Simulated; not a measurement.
# TlO4Cl, r2SCAN: a self-consistent calculation at fixed positions

Program: an electronic-structure code (development build), plane waves with its own PAW datasets. The cell is a crystal's, with a point defect. It was generated, and needn't be a real material.

## Input

Lengths are in Å, energies in eV and positions fractional. Keys for the starting density, mixing and convergence are left out.

```yaml
crystal:
  lattice:
    - [-0.006094, 3.697584, 3.698241]
    - [3.698383, -0.003384, 3.69553]
    - [3.704363, 3.700854, -0.009364]
  atoms:
    - { symbol: Tl, position: [0.51031, 0.503156, 0.500248] }
    - { symbol: O, position: [0.032017, 0.013812, 0.98779] }
    - { symbol: O, position: [0.163926, 0.15854, 0.085245] }
    - { symbol: Cl, position: [0.631134, 0.131731, 0.118172] }
    - { symbol: O, position: [0.118689, 0.154144, 0.634446] }
    - { symbol: O, position: [0.110082, 0.620586, 0.143383] }
kpoints:
  mp_grid: { grid: [4, 4, 4], shift: [0.5, 0.5, 0.5] }
magnetization:
  spin_polarized: false
scf:
  occupations: { method: cold, width: 0.1784 }
  lower_state_search: "off"
hamiltonian:
  pseudopotentials: { kind: paw }
  xc: r2scan
total_charge: -1
basis:
  ecutwfc: 500
```

## Result

- Free energy: -14796.3306 eV per cell, -2466.0551 eV per atom (its zero depends on the PAW datasets)
- Energy extrapolated to zero smearing: -14796.3295 eV per cell
- Valence electrons: 45
- k-points at the start of the run: 32
- Spin: not polarised

Electrons near each atom are the smooth valence density's integral over a sphere (radii in Å: Tl 1.40, O 0.95, Cl 1.28). The spheres may overlap, only waves up to 11 Å⁻¹ are summed, and the values aren't ionic charges.

| Atom | Electrons |
|---|---|
| Tl 1 | 11.19 |
| O 2 | 5.67 |
| O 3 | 5.48 |
| Cl 4 | 6.51 |
| O 5 | 5.54 |
| O 6 | 5.43 |

Long-wave Fourier components of the smooth valence density, as its integral over the cell times exp(-iG·r), in electrons:

| h k l | d, Å | Re | Im |
|---|---|---|---|
| 0 0 1 | 4.282 | 3.48 | -5.83 |
| 1 0 0 | 4.277 | 2.78 | -8.16 |
| 0 1 0 | 4.273 | 0.86 | -8.89 |
| 1 1 1 | 4.268 | 2.78 | 6.84 |
| 0 1 1 | 3.704 | 14.8 | 0.21 |
| 1 1 0 | 3.701 | 9.61 | -2.06 |
| 1 0 1 | 3.701 | 12.9 | -1.71 |
| 1 0 -1 | 2.623 | 9.88 | -2.57 |
| 0 1 -1 | 2.619 | 7.66 | -2.70 |
| 1 -1 0 | 2.618 | 10.4 | -0.26 |
| 1 1 2 | 2.618 | 8.17 | -0.59 |
| 2 1 1 | 2.615 | 10.4 | -0.62 |
| 1 2 1 | 2.614 | 7.88 | -1.86 |
| 0 1 2 | 2.236 | -4.75 | -3.93 |

This state isn't known to be the ground state.
